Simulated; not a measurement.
# Mn2O6La2, PBE +U: a self-consistent calculation at fixed positions

Program: an electronic-structure code (development build), plane waves with its own PAW datasets. The cell is a known structure type with other elements put in, at an estimated volume. It was generated, and needn't be a real material.

## Input

Lengths are in Å, energies in eV and positions fractional. Keys for the starting density, mixing and convergence are left out.

```yaml
crystal:
  lattice:
    - [4.01025997, 0.0, 0.0]
    - [0.0, 4.01025997, 0.0]
    - [0.0, 0.0, 8.02051994]
  atoms:
    - { symbol: Mn, position: [0.0, 0.0, 0.0], spin: 2.8 }
    - { symbol: Mn, position: [0.0, 0.0, 0.5], spin: -2.8 }
    - { symbol: O, position: [0.5, 0.0, 0.0] }
    - { symbol: O, position: [0.5, 0.0, 0.5] }
    - { symbol: O, position: [0.0, 0.5, 0.0] }
    - { symbol: O, position: [0.0, 0.5, 0.5] }
    - { symbol: O, position: [0.0, 0.0, 0.25] }
    - { symbol: O, position: [0.0, 0.0, 0.75] }
    - { symbol: La, position: [0.5, 0.5, 0.25] }
    - { symbol: La, position: [0.5, 0.5, 0.75] }
  symmetry: { detect: false, time_reversal: true }
kpoints:
  mp_grid: { grid: [5, 5, 3], shift: [0.0, 0.0, 0.5] }
magnetization:
  spin_polarized: true
scf:
  occupations: { method: fermi_dirac }
hamiltonian:
  pseudopotentials: { kind: paw }
  xc: pbe
  hubbard:
    projectors: all-electron-ortho-atomic
    sites: [{ species: Mn, l: d, u_eff: 4.72 }]
basis:
  ecutwfc: 420
```

## Result

- Free energy: -23708.6979 eV per cell, -2370.8698 eV per atom (its zero depends on the PAW datasets)
- Energy extrapolated to zero smearing: -23708.6704 eV per cell
- Valence electrons: 88
- k-points at the start of the run: 38
- Spin: collinear
- Total spin moment of the cell: about -8.0 μB

Electrons near each atom are the smooth valence density's integral over a sphere (radii in Å: Mn 1.40, O 0.95, La 1.40). The spheres may overlap, only waves up to 11 Å⁻¹ are summed, and the values aren't ionic charges. The spin moments are the program's own, from other spheres that don't overlap.

| Atom | Electrons | Spin moment, μB |
|---|---|---|
| Mn 1 | 14.97 | -3.60 |
| Mn 2 | 14.97 | -3.60 |
| O 3 | 5.67 | 0.05 |
| O 4 | 5.67 | 0.05 |
| O 5 | 5.67 | 0.05 |
| O 6 | 5.67 | 0.05 |
| O 7 | 5.66 | 0.06 |
| O 8 | 5.66 | 0.06 |
| La 9 | 8.02 | -0.02 |
| La 10 | 8.02 | -0.02 |

Long-wave Fourier components of the smooth valence density, as its integral over the cell times exp(-iG·r), in electrons:

| h k l | d, Å | Re | Im |
|---|---|---|---|
| 0 0 2 | 4.010 | 22.2 | 0.00 |
| 0 1 0 | 4.010 | 22.2 | 0.00 |
| 1 0 0 | 4.010 | 22.2 | 0.00 |
| 0 1 2 | 2.836 | 18.3 | 0.00 |
| 0 1 -2 | 2.836 | 18.3 | 0.00 |
| 1 0 2 | 2.836 | 18.3 | 0.00 |
| 1 0 -2 | 2.836 | 18.3 | 0.00 |
| 1 1 0 | 2.836 | 18.3 | 0.00 |
| 1 -1 0 | 2.836 | 18.3 | 0.00 |
| 1 1 2 | 2.315 | -9.24 | 0.00 |
| 1 1 -2 | 2.315 | -9.24 | 0.00 |
| 1 -1 2 | 2.315 | -9.24 | 0.00 |
| 1 -1 -2 | 2.315 | -9.24 | 0.00 |
| 0 0 4 | 2.005 | 36.0 | 0.00 |

This state isn't known to be the ground state.
